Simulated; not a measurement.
# Cu3VSe4, PBE: a self-consistent calculation at fixed positions

Program: an electronic-structure code (development build), plane waves with its own PAW datasets. The cell is a known structure type with other elements put in, at an estimated volume. It was generated, and needn't be a real material.

## Input

Lengths are in Å, energies in eV and positions fractional. Keys for the starting density, mixing and convergence are left out.

```yaml
crystal:
  lattice:
    - [5.711468, 0.0, 0.0]
    - [0.0, 5.711468, 0.0]
    - [0.0, 0.0, 5.711468]
  atoms:
    - { symbol: Cu, position: [0.5, 0.0, 0.0] }
    - { symbol: Cu, position: [0.0, 0.5, 0.0] }
    - { symbol: Cu, position: [0.0, 0.0, 0.5] }
    - { symbol: V, position: [0.0, 0.0, 0.0] }
    - { symbol: Se, position: [0.2372, 0.2372, 0.2372] }
    - { symbol: Se, position: [0.2372, 0.7628, 0.7628] }
    - { symbol: Se, position: [0.7628, 0.7628, 0.2372] }
    - { symbol: Se, position: [0.7628, 0.2372, 0.7628] }
kpoints:
  mp_grid: { grid: [3, 3, 3], shift: [0.5, 0.5, 0.5] }
magnetization:
  spin_polarized: false
scf:
  occupations: { method: fermi_dirac, width: 0.0679 }
  lower_state_search: "off"
hamiltonian:
  pseudopotentials: { kind: paw }
  xc: pbe
basis:
  ecutwfc: 420
```

## Result

- Free energy: -44668.1457 eV per cell, -5583.5182 eV per atom (its zero depends on the PAW datasets)
- Energy extrapolated to zero smearing: -44668.1453 eV per cell
- Valence electrons: 134
- k-points at the start of the run: 4
- Spin: not polarised

Electrons near each atom are the smooth valence density's integral over a sphere (radii in Å: Cu 1.40, V 1.40, Se 1.40). The spheres may overlap, only waves up to 11 Å⁻¹ are summed, and the values aren't ionic charges.

| Atom | Electrons |
|---|---|
| Cu 1 | 18.62 |
| Cu 2 | 18.62 |
| Cu 3 | 18.62 |
| V 4 | 12.39 |
| Se 5 | 15.15 |
| Se 6 | 15.15 |
| Se 7 | 15.15 |
| Se 8 | 15.15 |

Long-wave Fourier components of the smooth valence density, as its integral over the cell times exp(-iG·r), in electrons:

| h k l | d, Å | Re | Im |
|---|---|---|---|
| 0 0 1 | 5.712 | 33.2 | 0.00 |
| 0 1 0 | 5.712 | 33.2 | 0.00 |
| 1 0 0 | 5.712 | 33.2 | 0.00 |
| 0 1 1 | 4.039 | -5.98 | 0.00 |
| 0 1 -1 | 4.039 | -5.98 | 0.00 |
| 1 0 1 | 4.039 | -5.98 | 0.00 |
| 1 0 -1 | 4.039 | -5.98 | 0.00 |
| 1 1 0 | 4.039 | -5.98 | 0.00 |
| 1 -1 0 | 4.039 | -5.98 | 0.00 |
| 1 1 1 | 3.297 | -36.5 | 45.6 |
| 1 1 -1 | 3.297 | -36.5 | -45.6 |
| 1 -1 1 | 3.297 | -36.5 | -45.6 |
| 1 -1 -1 | 3.297 | -36.5 | 45.6 |
| 0 0 2 | 2.856 | 9.13 | 0.00 |

This state isn't known to be the ground state.
